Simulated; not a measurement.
# Ag2Fe2S4, PBE: a self-consistent calculation at fixed positions

Program: an electronic-structure code (development build), plane waves with its own PAW datasets. The cell is strained, with displaced atoms. It was generated, and needn't be a real material.

## Input

Lengths are in Å, energies in eV and positions fractional. Keys for the starting density, mixing and convergence are left out.

```yaml
crystal:
  lattice:
    - [-0.01054, 5.655879, -0.068229]
    - [5.573372, -0.01054, -0.028699]
    - [2.810045, 2.890734, -5.531882]
  atoms:
    - { symbol: Ag, position: [0.001566, 0.003399, 0.007896] }
    - { symbol: Ag, position: [0.755332, 0.248494, 0.50477] }
    - { symbol: Fe, position: [0.505032, 0.506593, 0.998038] }
    - { symbol: Fe, position: [0.237077, 0.733282, 0.508088] }
    - { symbol: S, position: [0.383256, 0.419371, 0.747909] }
    - { symbol: S, position: [0.591979, 0.130168, 0.245867] }
    - { symbol: S, position: [0.870688, 0.829942, 0.752628] }
    - { symbol: S, position: [0.144332, 0.622589, 0.264982] }
kpoints:
  mp_grid: { grid: [4, 4, 4], shift: [0.0, 0.5, 0.5] }
magnetization:
  spin_polarized: false
scf:
  occupations: { method: fermi_dirac }
  lower_state_search: "off"
hamiltonian:
  pseudopotentials: { kind: paw }
  xc: pbe
basis:
  ecutwfc: 420
```

## Result

- Free energy: -27750.5576 eV per cell, -3468.8197 eV per atom (its zero depends on the PAW datasets)
- Energy extrapolated to zero smearing: -27750.4010 eV per cell
- Valence electrons: 94
- k-points at the start of the run: 32
- Spin: not polarised

Electrons near each atom are the smooth valence density's integral over a sphere (radii in Å: Ag 1.40, Fe 1.40, S 1.32). The spheres may overlap, only waves up to 11 Å⁻¹ are summed, and the values aren't ionic charges.

| Atom | Electrons |
|---|---|
| Ag 1 | 18.01 |
| Ag 2 | 18.05 |
| Fe 3 | 15.67 |
| Fe 4 | 15.67 |
| S 5 | 5.34 |
| S 6 | 5.30 |
| S 7 | 5.38 |
| S 8 | 5.38 |

Long-wave Fourier components of the smooth valence density, as its integral over the cell times exp(-iG·r), in electrons:

| h k l | d, Å | Re | Im |
|---|---|---|---|
| 0 0 1 | 5.482 | -0.29 | 0.58 |
| 1 0 1 | 5.077 | -0.81 | -1.66 |
| 0 1 1 | 4.989 | 1.84 | -0.41 |
| 1 0 0 | 4.976 | 2.66 | 1.73 |
| 0 1 0 | 4.947 | -0.97 | -0.48 |
| 1 -1 0 | 3.977 | -0.06 | 0.74 |
| 1 1 1 | 3.962 | 0.28 | -2.86 |
| 1 1 2 | 3.249 | 49.8 | -13.7 |
| 1 -1 1 | 3.234 | 50.1 | 9.21 |
| 1 -1 -1 | 3.204 | 50.3 | -10.4 |
| 1 1 0 | 3.174 | 49.3 | 11.6 |
| 1 0 2 | 3.104 | 3.41 | 0.99 |
| 0 1 2 | 3.071 | 1.11 | -3.98 |
| 0 1 -1 | 3.042 | 4.02 | 3.23 |

This state isn't known to be the ground state.
